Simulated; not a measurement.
# Yb2O2Br2, PBE: a self-consistent calculation at fixed positions

Program: an electronic-structure code (development build), plane waves with its own PAW datasets. The cell is a known structure type with other elements put in, at an estimated volume. It was generated, and needn't be a real material.

## Input

Lengths are in Å, energies in eV and positions fractional. Keys for the starting density, mixing and convergence are left out.

```yaml
crystal:
  lattice:
    - [3.944152, 0.0, 0.0]
    - [0.0, 3.944152, 0.0]
    - [0.0, 0.0, 6.657352]
  atoms:
    - { symbol: Yb, position: [0.0, 0.5, 0.18] }
    - { symbol: Yb, position: [0.5, 0.0, 0.82] }
    - { symbol: O, position: [0.0, 0.0, 0.0] }
    - { symbol: O, position: [0.5, 0.5, 0.0] }
    - { symbol: Br, position: [0.0, 0.5, 0.64] }
    - { symbol: Br, position: [0.5, 0.0, 0.36] }
kpoints:
  mp_grid: { grid: [5, 5, 3], shift: [0.5, 0.5, 0.0] }
magnetization:
  spin_polarized: false
scf:
  occupations: { method: fermi_dirac }
  lower_state_search: "off"
hamiltonian:
  pseudopotentials: { kind: paw }
  xc: pbe
basis:
  ecutwfc: 420
```

## Result

- Free energy: -34299.8300 eV per cell, -5716.6383 eV per atom (its zero depends on the PAW datasets)
- Energy extrapolated to zero smearing: -34299.5903 eV per cell
- Valence electrons: 74
- k-points at the start of the run: 12
- Spin: not polarised

Electrons near each atom are the smooth valence density's integral over a sphere (radii in Å: Yb 1.40, O 0.95, Br 1.40). The spheres may overlap, only waves up to 11 Å⁻¹ are summed, and the values aren't ionic charges.

| Atom | Electrons |
|---|---|
| Yb 1 | 22.02 |
| Yb 2 | 22.02 |
| O 3 | 5.66 |
| O 4 | 5.66 |
| Br 5 | 6.19 |
| Br 6 | 6.19 |

Long-wave Fourier components of the smooth valence density, as its integral over the cell times exp(-iG·r), in electrons:

| h k l | d, Å | Re | Im |
|---|---|---|---|
| 0 0 1 | 6.657 | 22.5 | 0.00 |
| 0 1 1 | 3.393 | 0.00 | 26.2 |
| 0 1 -1 | 3.393 | 0.00 | -26.2 |
| 1 0 1 | 3.393 | 0.00 | -26.2 |
| 1 0 -1 | 3.393 | 0.00 | 26.2 |
| 0 0 2 | 3.329 | -13.7 | 0.00 |
| 1 1 0 | 2.789 | -27.6 | 0.00 |
| 1 -1 0 | 2.789 | -27.6 | 0.00 |
| 1 1 1 | 2.572 | -1.86 | 0.00 |
| 1 1 -1 | 2.572 | -1.86 | 0.00 |
| 1 -1 1 | 2.572 | -1.86 | 0.00 |
| 1 -1 -1 | 2.572 | -1.86 | 0.00 |
| 0 1 2 | 2.544 | 0.00 | 26.5 |
| 0 1 -2 | 2.544 | 0.00 | -26.5 |

This state isn't known to be the ground state.
